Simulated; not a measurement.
# Ge4Nd4In2, r2SCAN: a self-consistent calculation at fixed positions

Program: an electronic-structure code (development build), plane waves with its own PAW datasets. The cell is strained, with displaced atoms. It was generated, and needn't be a real material.

## Input

Lengths are in Å, energies in eV and positions fractional. Keys for the starting density, mixing and convergence are left out.

```yaml
crystal:
  lattice:
    - [7.507794, 0.011818, 0.002484]
    - [0.011818, 7.585011, -0.174059]
    - [0.001433, -0.100425, 4.311005]
  atoms:
    - { symbol: Ge, position: [0.401965, 0.904584, 0.052771] }
    - { symbol: Ge, position: [0.138107, 0.39282, 0.970787] }
    - { symbol: Ge, position: [0.615125, 0.105997, 0.981791] }
    - { symbol: Ge, position: [0.891908, 0.582884, 0.91621] }
    - { symbol: Nd, position: [0.185251, 0.65682, 0.49201] }
    - { symbol: Nd, position: [0.341673, 0.190816, 0.510856] }
    - { symbol: Nd, position: [0.84123, 0.329455, 0.455746] }
    - { symbol: Nd, position: [0.673076, 0.81441, 0.562136] }
    - { symbol: In, position: [0.00289, 0.980992, 0.003213] }
    - { symbol: In, position: [0.471726, 0.480003, 0.979114] }
kpoints:
  mp_grid: { grid: [3, 3, 4], shift: [0.0, 0.5, 0.0] }
magnetization:
  spin_polarized: true
scf:
  occupations: { method: gaussian, width: 0.0996 }
hamiltonian:
  pseudopotentials: { kind: paw }
  xc: r2scan
basis:
  ecutwfc: 500
```

## Result

- Free energy: -57822.6143 eV per cell, -5782.2614 eV per atom (its zero depends on the PAW datasets)
- Energy extrapolated to zero smearing: -57822.5902 eV per cell
- Valence electrons: 138
- k-points at the start of the run: 19
- Spin: collinear
- Total spin moment of the cell: about 13.7 μB

Electrons near each atom are the smooth valence density's integral over a sphere (radii in Å: Ge 1.40, Nd 1.40, In 1.40). The spheres may overlap, only waves up to 11 Å⁻¹ are summed, and the values aren't ionic charges. The spin moments are the program's own, from other spheres that don't overlap.

| Atom | Electrons | Spin moment, μB |
|---|---|---|
| Ge 1 | 13.22 | -0.03 |
| Ge 2 | 13.31 | -0.04 |
| Ge 3 | 13.25 | -0.02 |
| Ge 4 | 13.22 | -0.03 |
| Nd 5 | 11.58 | 3.27 |
| Nd 6 | 11.62 | 3.22 |
| Nd 7 | 11.61 | 3.24 |
| Nd 8 | 11.56 | 3.26 |
| In 9 | 11.40 | 0.00 |
| In 10 | 11.56 | 0.01 |

Long-wave Fourier components of the smooth valence density, as its integral over the cell times exp(-iG·r), in electrons:

| h k l | d, Å | Re | Im |
|---|---|---|---|
| 0 1 0 | 7.579 | -3.82 | -3.13 |
| 1 0 0 | 7.508 | -2.54 | -3.35 |
| 1 1 0 | 5.342 | -20.0 | 6.17 |
| 1 -1 0 | 5.325 | -16.2 | 2.70 |
| 0 0 1 | 4.308 | 26.7 | 7.74 |
| 0 1 -1 | 3.822 | 5.67 | 4.74 |
| 0 2 0 | 3.789 | 12.4 | 4.91 |
| 2 0 0 | 3.754 | 5.70 | 4.48 |
| 1 0 1 | 3.737 | -6.99 | 1.31 |
| 1 0 -1 | 3.735 | 3.82 | -4.70 |
| 0 1 1 | 3.673 | 0.33 | -8.95 |
| 1 1 -1 | 3.407 | 4.46 | 13.7 |
| 1 -1 1 | 3.405 | -0.08 | 6.17 |
| 1 2 0 | 3.387 | 8.27 | -1.19 |

This state isn't known to be the ground state. An open f shell has many self-consistent states, and a run often ends in a higher one.
